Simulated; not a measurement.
# In2F6, a composed functional: a self-consistent calculation at fixed positions

Program: an electronic-structure code (development build), plane waves with its own PAW datasets. The cell is a slab in vacuum. It was generated, and needn't be a real material.

## Input

Lengths are in Å, energies in eV and positions fractional. Keys for the starting density, mixing and convergence are left out.

```yaml
crystal:
  lattice:
    - [5.524124, 0.0, 0.0]
    - [-2.683162, -4.73737, 0.0]
    - [0.0, 0.0, 20.969786]
  atoms:
    - { symbol: In, position: [0.942457, 0.060334, 0.4360859] }
    - { symbol: In, position: [0.265742, 0.700242, 0.54371879] }
    - { symbol: F, position: [0.539896, 0.027541, 0.5946549] }
    - { symbol: F, position: [0.060173, 0.91333, 0.51208859] }
    - { symbol: F, position: [0.535056, 0.845, 0.46730519] }
    - { symbol: F, position: [0.993229, 0.37545, 0.48845825] }
    - { symbol: F, position: [0.467108, 0.484553, 0.5721866] }
    - { symbol: F, position: [0.336372, 0.264114, 0.4053451] }
kpoints:
  mp_grid: { grid: [4, 4, 1], shift: [0.5, 0.0, 0.0] }
magnetization:
  spin_polarized: false
scf:
  occupations: { method: fermi_dirac }
  lower_state_search: "off"
hamiltonian:
  pseudopotentials: { kind: paw }
  xc: { exchange: { b88: 0.67, slater: 0.33 }, correlation: pbe }
efield:
  axis: 3
  dipole_correction: true
  amplitude: -0.217
basis:
  ecutwfc: 420
```

## Result

- Free energy: -15899.1235 eV per cell, -1987.3904 eV per atom (its zero depends on the PAW datasets)
- Energy extrapolated to zero smearing: -15899.0986 eV per cell
- Valence electrons: 68
- k-points at the start of the run: 8
- Spin: not polarised

Electrons near each atom are the smooth valence density's integral over a sphere (radii in Å: In 1.40, F 0.96). The spheres may overlap, only waves up to 11 Å⁻¹ are summed, and the values aren't ionic charges.

| Atom | Electrons |
|---|---|
| In 1 | 11.69 |
| In 2 | 11.69 |
| F 3 | 6.64 |
| F 4 | 6.71 |
| F 5 | 6.71 |
| F 6 | 6.77 |
| F 7 | 6.61 |
| F 8 | 6.63 |

Long-wave Fourier components of the smooth valence density, as its integral over the cell times exp(-iG·r), in electrons:

| h k l | d, Å | Re | Im |
|---|---|---|---|
| 0 0 1 | 20.970 | -62.6 | 0.32 |
| 0 0 2 | 10.485 | 48.1 | -0.57 |
| 0 0 3 | 6.990 | -28.9 | 0.66 |
| 0 0 4 | 5.242 | 10.3 | -0.55 |
| 1 0 0 | 4.807 | -1.95 | -12.4 |
| 1 -1 0 | 4.737 | 0.97 | 14.1 |
| 0 1 0 | 4.737 | 10.0 | 1.52 |
| 1 0 1 | 4.685 | 1.12 | 4.41 |
| 1 0 -1 | 4.685 | -0.69 | 18.4 |
| 1 -1 1 | 4.621 | 0.97 | -21.5 |
| 1 -1 -1 | 4.621 | -1.42 | -5.43 |
| 0 1 1 | 4.621 | -15.0 | -5.86 |
| 0 1 -1 | 4.621 | -2.81 | 0.47 |
| 1 0 2 | 4.369 | 1.73 | 3.31 |

This state isn't known to be the ground state.
